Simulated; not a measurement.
# Pd4Si2Zr3, PBEsol: a self-consistent calculation at fixed positions

Program: an electronic-structure code (development build), plane waves with its own PAW datasets. The cell is a known structure type with other elements put in, at an estimated volume. It was generated, and needn't be a real material.

## Input

Lengths are in Å, energies in eV and positions fractional. Keys for the starting density, mixing and convergence are left out.

```yaml
crystal:
  lattice:
    - [3.249396, 5.628115, 0.0]
    - [-3.249396, 5.628115, 0.0]
    - [0.0, 0.0, 4.059195]
  atoms:
    - { symbol: Pd, position: [0.0, 0.0, 0.5] }
    - { symbol: Pd, position: [0.249, 0.751, 0.0] }
    - { symbol: Pd, position: [0.751, 0.0, 0.0] }
    - { symbol: Pd, position: [0.0, 0.249, 0.0] }
    - { symbol: Si, position: [0.3333, 0.3334, 0.0] }
    - { symbol: Si, position: [0.6667, 0.6666, 0.0] }
    - { symbol: Zr, position: [0.58, 0.42, 0.5] }
    - { symbol: Zr, position: [0.42, 0.0, 0.5] }
    - { symbol: Zr, position: [0.0, 0.58, 0.5] }
kpoints:
  mp_grid: { grid: [3, 3, 5], shift: [0.0, 0.0, 0.5] }
magnetization:
  spin_polarized: false
scf:
  occupations: { method: fermi_dirac }
  lower_state_search: "off"
hamiltonian:
  pseudopotentials: { kind: paw }
  xc: pbesol
basis:
  ecutwfc: 420
```

## Result

- Free energy: -41263.1425 eV per cell, -4584.7936 eV per atom (its zero depends on the PAW datasets)
- Energy extrapolated to zero smearing: -41263.0084 eV per cell
- Valence electrons: 116
- k-points at the start of the run: 12
- Spin: not polarised

Electrons near each atom are the smooth valence density's integral over a sphere (radii in Å: Pd 1.40, Si 1.40, Zr 1.40). The spheres may overlap, only waves up to 11 Å⁻¹ are summed, and the values aren't ionic charges.

| Atom | Electrons |
|---|---|
| Pd 1 | 17.69 |
| Pd 2 | 17.55 |
| Pd 3 | 17.55 |
| Pd 4 | 17.55 |
| Si 5 | 3.72 |
| Si 6 | 3.72 |
| Zr 7 | 10.02 |
| Zr 8 | 10.02 |
| Zr 9 | 10.02 |

Long-wave Fourier components of the smooth valence density, as its integral over the cell times exp(-iG·r), in electrons:

| h k l | d, Å | Re | Im |
|---|---|---|---|
| 0 1 0 | 5.628 | 21.7 | 0.00 |
| 1 0 0 | 5.628 | 21.7 | 0.00 |
| 1 1 0 | 5.628 | 21.7 | 0.00 |
| 0 0 1 | 4.059 | 8.48 | 0.00 |
| 0 1 1 | 3.292 | 3.65 | 0.00 |
| 0 1 -1 | 3.292 | 3.65 | 0.00 |
| 1 1 1 | 3.292 | 3.65 | 0.00 |
| 1 1 -1 | 3.292 | 3.65 | 0.00 |
| 1 0 1 | 3.292 | 3.65 | 0.00 |
| 1 0 -1 | 3.292 | 3.65 | 0.00 |
| 1 2 0 | 3.249 | -4.93 | 12.9 |
| 1 -1 0 | 3.249 | -4.93 | 12.9 |
| 2 1 0 | 3.249 | -4.93 | -12.9 |
| 0 2 0 | 2.814 | 10.3 | 0.00 |

This state isn't known to be the ground state.
